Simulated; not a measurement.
# Cr4Sb8, a composed functional: a self-consistent calculation at fixed positions

Program: an electronic-structure code (development build), plane waves with its own PAW datasets. The cell is a known structure type with other elements put in, at an estimated volume. It was generated, and needn't be a real material.

## Input

Lengths are in Å, energies in eV and positions fractional. Keys for the starting density, mixing and convergence are left out.

```yaml
crystal:
  lattice:
    - [5.958995, 6.682818, 0.0]
    - [5.958995, -6.682818, 0.0]
    - [0.0, 0.0, 3.183057]
  atoms:
    - { symbol: Cr, position: [0.0, 0.0, 0.0], spin: 3.0 }
    - { symbol: Cr, position: [0.5, 0.5, 0.0], spin: 3.0 }
    - { symbol: Cr, position: [0.0, 0.5, 0.5], spin: 3.0 }
    - { symbol: Cr, position: [0.5, 0.0, 0.5], spin: 3.0 }
    - { symbol: Sb, position: [0.2701, 0.9111, 0.0] }
    - { symbol: Sb, position: [0.7701, 0.4111, 0.0] }
    - { symbol: Sb, position: [0.2299, 0.5889, 0.0] }
    - { symbol: Sb, position: [0.7299, 0.0889, 0.0] }
    - { symbol: Sb, position: [0.4111, 0.2701, 0.5] }
    - { symbol: Sb, position: [0.9111, 0.7701, 0.5] }
    - { symbol: Sb, position: [0.0889, 0.2299, 0.5] }
    - { symbol: Sb, position: [0.5889, 0.7299, 0.5] }
kpoints:
  mp_grid: { grid: [2, 2, 6], shift: [0.0, 0.0, 0.5] }
magnetization:
  spin_polarized: true
scf:
  occupations: { method: gaussian, width: 0.1455 }
hamiltonian:
  pseudopotentials: { kind: paw }
  xc: { exchange: r2scan, correlation: pbesol }
basis:
  ecutwfc: 500
```

## Result

- Free energy: -65613.0820 eV per cell, -5467.7568 eV per atom (its zero depends on the PAW datasets)
- Energy extrapolated to zero smearing: -65613.0612 eV per cell
- Valence electrons: 176
- k-points at the start of the run: 9
- Spin: collinear
- Total spin moment of the cell: about 12.1 μB

Electrons near each atom are the smooth valence density's integral over a sphere (radii in Å: Cr 1.40, Sb 1.40). The spheres may overlap, only waves up to 11 Å⁻¹ are summed, and the values aren't ionic charges. The spin moments are the program's own, from other spheres that don't overlap.

| Atom | Electrons | Spin moment, μB |
|---|---|---|
| Cr 1 | 13.47 | 3.00 |
| Cr 2 | 13.47 | 3.00 |
| Cr 3 | 13.47 | 3.00 |
| Cr 4 | 13.47 | 3.00 |
| Sb 5 | 13.28 | -0.08 |
| Sb 6 | 13.28 | -0.08 |
| Sb 7 | 13.28 | -0.08 |
| Sb 8 | 13.28 | -0.08 |
| Sb 9 | 13.28 | -0.08 |
| Sb 10 | 13.28 | -0.08 |
| Sb 11 | 13.28 | -0.08 |
| Sb 12 | 13.28 | -0.08 |

Long-wave Fourier components of the smooth valence density, as its integral over the cell times exp(-iG·r), in electrons:

| h k l | d, Å | Re | Im |
|---|---|---|---|
| 0 2 0 | 4.448 | 21.7 | 0.00 |
| 2 0 0 | 4.448 | 21.7 | 0.00 |
| 2 -2 0 | 3.341 | 24.8 | 0.00 |
| 2 2 0 | 2.979 | -8.52 | 0.00 |
| 1 -3 0 | 2.914 | -61.7 | 0.00 |
| 3 -1 0 | 2.914 | 61.7 | 0.00 |
| 1 -1 1 | 2.874 | -6.81 | 0.00 |
| 1 -1 -1 | 2.874 | -6.81 | 0.00 |
| 1 1 1 | 2.808 | 64.3 | 0.00 |
| 1 1 -1 | 2.808 | 64.3 | 0.00 |
| 1 3 0 | 2.721 | 38.6 | 0.00 |
| 3 1 0 | 2.721 | -38.6 | 0.00 |
| 0 2 1 | 2.588 | 43.8 | 0.00 |
| 0 2 -1 | 2.588 | 43.8 | 0.00 |

This state isn't known to be the ground state.
